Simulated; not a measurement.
# La2Au4Sn4, a composed functional: a self-consistent calculation at fixed positions

Program: an electronic-structure code (development build), plane waves with its own PAW datasets. The cell is a known structure type with other elements put in, at an estimated volume, with no exact symmetry. It was generated, and needn't be a real material.

## Input

Lengths are in Å, energies in eV and positions fractional. Keys for the starting density, mixing and convergence are left out.

```yaml
crystal:
  lattice:
    - [4.69540966, 0.02062762, 0.00926748]
    - [0.02062762, 4.83462781, -0.007452]
    - [0.02167791, -0.01743221, 11.34877462]
  atoms:
    - { symbol: La, position: [0.28961, 0.276739, 0.724498] }
    - { symbol: La, position: [0.785956, 0.726972, 0.241608] }
    - { symbol: Au, position: [0.217921, 0.272724, 0.127483] }
    - { symbol: Au, position: [0.70929, 0.752646, 0.887707] }
    - { symbol: Au, position: [0.72977, 0.190214, 0.50646] }
    - { symbol: Au, position: [0.234435, 0.755369, 0.517388] }
    - { symbol: Sn, position: [0.272101, 0.238948, 0.389407] }
    - { symbol: Sn, position: [0.706405, 0.768242, 0.6264] }
    - { symbol: Sn, position: [0.794397, 0.267518, 0.002901] }
    - { symbol: Sn, position: [0.223986, 0.706692, 0.983891] }
kpoints:
  mp_grid: { grid: [4, 4, 2], shift: [0.5, 0.5, 0.0] }
magnetization:
  spin_polarized: false
scf:
  occupations: { method: fermi_dirac, width: 0.0373 }
  lower_state_search: "off"
hamiltonian:
  pseudopotentials: { kind: paw }
  xc: { exchange: r2scan, correlation: pbesol }
basis:
  ecutwfc: 500
```

## Result

- Free energy: -89454.4663 eV per cell, -8945.4466 eV per atom (its zero depends on the PAW datasets)
- Energy extrapolated to zero smearing: -89454.4561 eV per cell
- Valence electrons: 154
- k-points at the start of the run: 16
- Spin: not polarised

Electrons near each atom are the smooth valence density's integral over a sphere (radii in Å: La 1.40, Au 1.40, Sn 1.40). The spheres may overlap, only waves up to 11 Å⁻¹ are summed, and the values aren't ionic charges.

| Atom | Electrons |
|---|---|
| La 1 | 8.11 |
| La 2 | 8.05 |
| Au 3 | 18.02 |
| Au 4 | 18.03 |
| Au 5 | 18.06 |
| Au 6 | 18.00 |
| Sn 7 | 12.33 |
| Sn 8 | 12.49 |
| Sn 9 | 12.42 |
| Sn 10 | 12.42 |

Long-wave Fourier components of the smooth valence density, as its integral over the cell times exp(-iG·r), in electrons:

| h k l | d, Å | Re | Im |
|---|---|---|---|
| 0 0 1 | 11.349 | -3.89 | 3.44 |
| 0 0 2 | 5.674 | 44.4 | -6.74 |
| 0 1 0 | 4.835 | -0.06 | 0.82 |
| 1 0 0 | 4.695 | -1.14 | -0.85 |
| 0 1 -1 | 4.453 | 11.9 | -0.06 |
| 0 1 1 | 4.443 | -37.1 | 3.86 |
| 1 0 1 | 4.345 | -11.7 | -5.72 |
| 1 0 -1 | 4.333 | 27.0 | 11.4 |
| 0 0 3 | 3.783 | -12.0 | 9.81 |
| 0 1 -2 | 3.686 | 13.4 | -0.47 |
| 0 1 2 | 3.674 | -5.84 | 1.82 |
| 1 0 2 | 3.624 | -5.81 | -3.89 |
| 1 0 -2 | 3.611 | 11.5 | 5.07 |
| 1 1 0 | 3.383 | -11.4 | 5.18 |

This state isn't known to be the ground state.
